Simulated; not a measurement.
# Al5Ti5Cu10H4PtNa2, a composed functional: a self-consistent calculation at fixed positions

Program: an electronic-structure code (development build), plane waves with its own PAW datasets. The cell is a stack of two films. It was generated, and needn't be a real material.

## Input

Lengths are in Å, energies in eV and positions fractional. Keys for the starting density, mixing and convergence are left out.

```yaml
crystal:
  lattice:
    - [4.549791, 0.018156, 0.005174]
    - [-2.146161, 4.078773, 0.112702]
    - [0.022499, 0.569367, 20.481082]
  atoms:
    - { symbol: Al, position: [0.100719, 0.121606, 0.132349] }
    - { symbol: Al, position: [0.881033, 0.489776, 0.273813] }
    - { symbol: Al, position: [0.518621, 0.788371, 0.399762] }
    - { symbol: Al, position: [0.117178, 0.118886, 0.541015] }
    - { symbol: Al, position: [0.800245, 0.482022, 0.693639] }
    - { symbol: Ti, position: [0.774405, 0.431425, 0.045021] }
    - { symbol: Ti, position: [0.418483, 0.80476, 0.187881] }
    - { symbol: Ti, position: [0.117213, 0.140797, 0.337951] }
    - { symbol: Ti, position: [0.782937, 0.428747, 0.470837] }
    - { symbol: Ti, position: [0.484928, 0.744976, 0.621186] }
    - { symbol: Cu, position: [0.127884, 0.106644, 0.024608] }
    - { symbol: Cu, position: [0.805044, 0.466518, 0.155986] }
    - { symbol: Cu, position: [0.390516, 0.735811, 0.305977] }
    - { symbol: Cu, position: [0.165152, 0.121645, 0.441721] }
    - { symbol: Cu, position: [0.811451, 0.465522, 0.588721] }
    - { symbol: Cu, position: [0.478263, 0.788948, 0.083854] }
    - { symbol: Cu, position: [0.150081, 0.16587, 0.228257] }
    - { symbol: Cu, position: [0.82206, 0.483326, 0.364154] }
    - { symbol: Cu, position: [0.464099, 0.775417, 0.5193] }
    - { symbol: Cu, position: [0.144057, 0.156762, 0.659759] }
    - { symbol: H, position: [0.087756, 0.47504, 0.909739] }
    - { symbol: H, position: [0.727008, 0.11536, 0.901985] }
    - { symbol: H, position: [0.88424, 0.954383, 0.799642] }
    - { symbol: H, position: [0.266279, 0.34752, 0.799979] }
    - { symbol: Pt, position: [0.967845, 0.216819, 0.859248] }
    - { symbol: Na, position: [0.330985, 0.899141, 0.795674] }
    - { symbol: Na, position: [0.665278, 0.625067, 0.922678] }
kpoints:
  mp_grid: { grid: [5, 5, 1], shift: [0.0, 0.5, 0.5] }
magnetization:
  spin_polarized: false
scf:
  occupations: { method: gaussian, width: 0.0967 }
  lower_state_search: "off"
hamiltonian:
  pseudopotentials: { kind: paw }
  xc: { exchange: pbe, correlation: vwn5 }
basis:
  ecutwfc: 420
```

## Result

- Free energy: -97608.5113 eV per cell, -3615.1300 eV per atom (its zero depends on the PAW datasets)
- Energy extrapolated to zero smearing: -97608.4759 eV per cell
- Valence electrons: 305
- k-points at the start of the run: 13
- Spin: not polarised

Electrons near each atom are the smooth valence density's integral over a sphere (radii in Å: Al 1.40, Ti 1.40, Cu 1.40, H 0.66, Pt 1.40, Na 1.40). The spheres may overlap, only waves up to 11 Å⁻¹ are summed, and the values aren't ionic charges.

| Atom | Electrons |
|---|---|
| Al 1 | 2.81 |
| Al 2 | 3.28 |
| Al 3 | 2.69 |
| Al 4 | 2.53 |
| Al 5 | 2.14 |
| Ti 6 | 10.86 |
| Ti 7 | 11.19 |
| Ti 8 | 11.37 |
| Ti 9 | 11.06 |
| Ti 10 | 11.13 |
| Cu 11 | 18.55 |
| Cu 12 | 18.86 |
| Cu 13 | 19.19 |
| Cu 14 | 19.16 |
| Cu 15 | 18.85 |
| Cu 16 | 18.74 |
| Cu 17 | 19.09 |
| Cu 18 | 19.34 |
| Cu 19 | 18.98 |
| Cu 20 | 18.53 |
| H 21 | 0.82 |
| H 22 | 1.14 |
| H 23 | 0.72 |
| H 24 | 0.72 |
| Pt 25 | 17.78 |
| Na 26 | 8.35 |
| Na 27 | 8.41 |

Long-wave Fourier components of the smooth valence density, as its integral over the cell times exp(-iG·r), in electrons:

| h k l | d, Å | Re | Im |
|---|---|---|---|
| 0 0 1 | 20.457 | -24.6 | -49.4 |
| 0 0 2 | 10.228 | 16.6 | -20.8 |
| 0 0 3 | 6.819 | 0.65 | 4.42 |
| 0 0 4 | 5.114 | -29.7 | -23.7 |
| 0 0 5 | 4.091 | 6.86 | -30.3 |
| 0 1 0 | 4.082 | -5.63 | -12.2 |
| 0 1 1 | 4.047 | 21.6 | 8.03 |
| 1 0 0 | 4.034 | 15.5 | -13.3 |
| 1 0 1 | 3.979 | -4.23 | 10.8 |
| 0 1 -1 | 3.961 | 2.49 | -13.9 |
| 1 0 -1 | 3.937 | 10.7 | -0.49 |
| 1 -1 0 | 3.914 | 9.35 | 10.5 |
| 0 1 2 | 3.867 | 6.70 | 12.2 |
| 1 -1 -1 | 3.863 | 12.8 | 1.74 |

This state isn't known to be the ground state.
